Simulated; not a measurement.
# Mg2Fe4O8, PBE +U: a self-consistent calculation at fixed positions

Program: an electronic-structure code (development build), plane waves with its own PAW datasets. The cell matches entry 1011245 of the Crystallography Open Database, at 0.976 times its volume per atom.

## Input

Lengths are in Å, energies in eV and positions fractional. Keys for the starting density, mixing and convergence are left out.

```yaml
crystal:
  lattice:
    - [0.0, 4.14603299, 4.14603299]
    - [4.14603299, 0.0, 4.14603299]
    - [4.14603299, 4.14603299, 0.0]
  atoms:
    - { symbol: Mg, position: [0.0, 0.0, 0.0] }
    - { symbol: Mg, position: [0.25, 0.25, 0.25] }
    - { symbol: Fe, position: [0.625, 0.625, 0.625], spin: 4.0 }
    - { symbol: Fe, position: [0.125, 0.625, 0.625], spin: 4.0 }
    - { symbol: Fe, position: [0.625, 0.625, 0.125], spin: 4.0 }
    - { symbol: Fe, position: [0.625, 0.125, 0.625], spin: 4.0 }
    - { symbol: O, position: [0.375, 0.375, 0.375] }
    - { symbol: O, position: [0.375, 0.875, 0.875] }
    - { symbol: O, position: [0.375, 0.375, 0.875] }
    - { symbol: O, position: [0.875, 0.375, 0.875] }
    - { symbol: O, position: [0.875, 0.375, 0.375] }
    - { symbol: O, position: [0.875, 0.875, 0.875] }
    - { symbol: O, position: [0.375, 0.875, 0.375] }
    - { symbol: O, position: [0.875, 0.875, 0.375] }
kpoints:
  mp_grid: { grid: [4, 4, 4], shift: [0.0, 0.0, 0.0] }
magnetization:
  spin_polarized: true
scf:
  occupations: { method: fermi_dirac }
hamiltonian:
  pseudopotentials: { kind: paw }
  xc: pbe
  hubbard:
    projectors: all-electron-ortho-atomic
    sites: [{ species: Fe, l: d, u_eff: 6.66 }]
basis:
  ecutwfc: 420
```

## Result

- Free energy: -26299.7932 eV per cell, -1878.5567 eV per atom (its zero depends on the PAW datasets)
- Energy extrapolated to zero smearing: -26299.7932 eV per cell
- Valence electrons: 132
- k-points at the start of the run: 8
- Spin: collinear
- Total spin moment of the cell: about 20.0 μB

Electrons near each atom are the smooth valence density's integral over a sphere (radii in Å: Mg 1.40, Fe 1.40, O 0.95). The spheres may overlap, only waves up to 11 Å⁻¹ are summed, and the values aren't ionic charges. The spin moments are the program's own, from other spheres that don't overlap.

| Atom | Electrons | Spin moment, μB |
|---|---|---|
| Mg 1 | 11.20 | 0.01 |
| Mg 2 | 11.20 | 0.01 |
| Fe 3 | 15.55 | 4.02 |
| Fe 4 | 15.55 | 4.02 |
| Fe 5 | 15.55 | 4.02 |
| Fe 6 | 15.55 | 4.02 |
| O 7 | 5.78 | 0.27 |
| O 8 | 5.78 | 0.27 |
| O 9 | 5.78 | 0.27 |
| O 10 | 5.78 | 0.27 |
| O 11 | 5.78 | 0.27 |
| O 12 | 5.78 | 0.27 |
| O 13 | 5.78 | 0.27 |
| O 14 | 5.78 | 0.27 |

Long-wave Fourier components of the smooth valence density, as its integral over the cell times exp(-iG·r), in electrons:

| h k l | d, Å | Re | Im |
|---|---|---|---|
| 0 0 1 | 4.787 | -10.6 | 10.6 |
| 0 1 0 | 4.787 | -10.6 | 10.6 |
| 1 0 0 | 4.787 | -10.6 | 10.6 |
| 1 1 1 | 4.787 | -10.6 | -10.6 |
| 1 2 1 | 2.932 | 14.1 | 0.00 |
| 2 1 1 | 2.932 | 14.1 | 0.00 |
| 0 1 -1 | 2.932 | 14.1 | 0.00 |
| 1 0 -1 | 2.932 | 14.1 | 0.00 |
| 1 1 2 | 2.932 | 14.1 | 0.00 |
| 1 -1 0 | 2.932 | 14.1 | 0.00 |
| 1 2 2 | 2.500 | 20.7 | -20.7 |
| 2 1 2 | 2.500 | 20.7 | -20.7 |
| 0 1 2 | 2.500 | 20.7 | 20.7 |
| 0 2 1 | 2.500 | 20.7 | 20.7 |

This state isn't known to be the ground state.
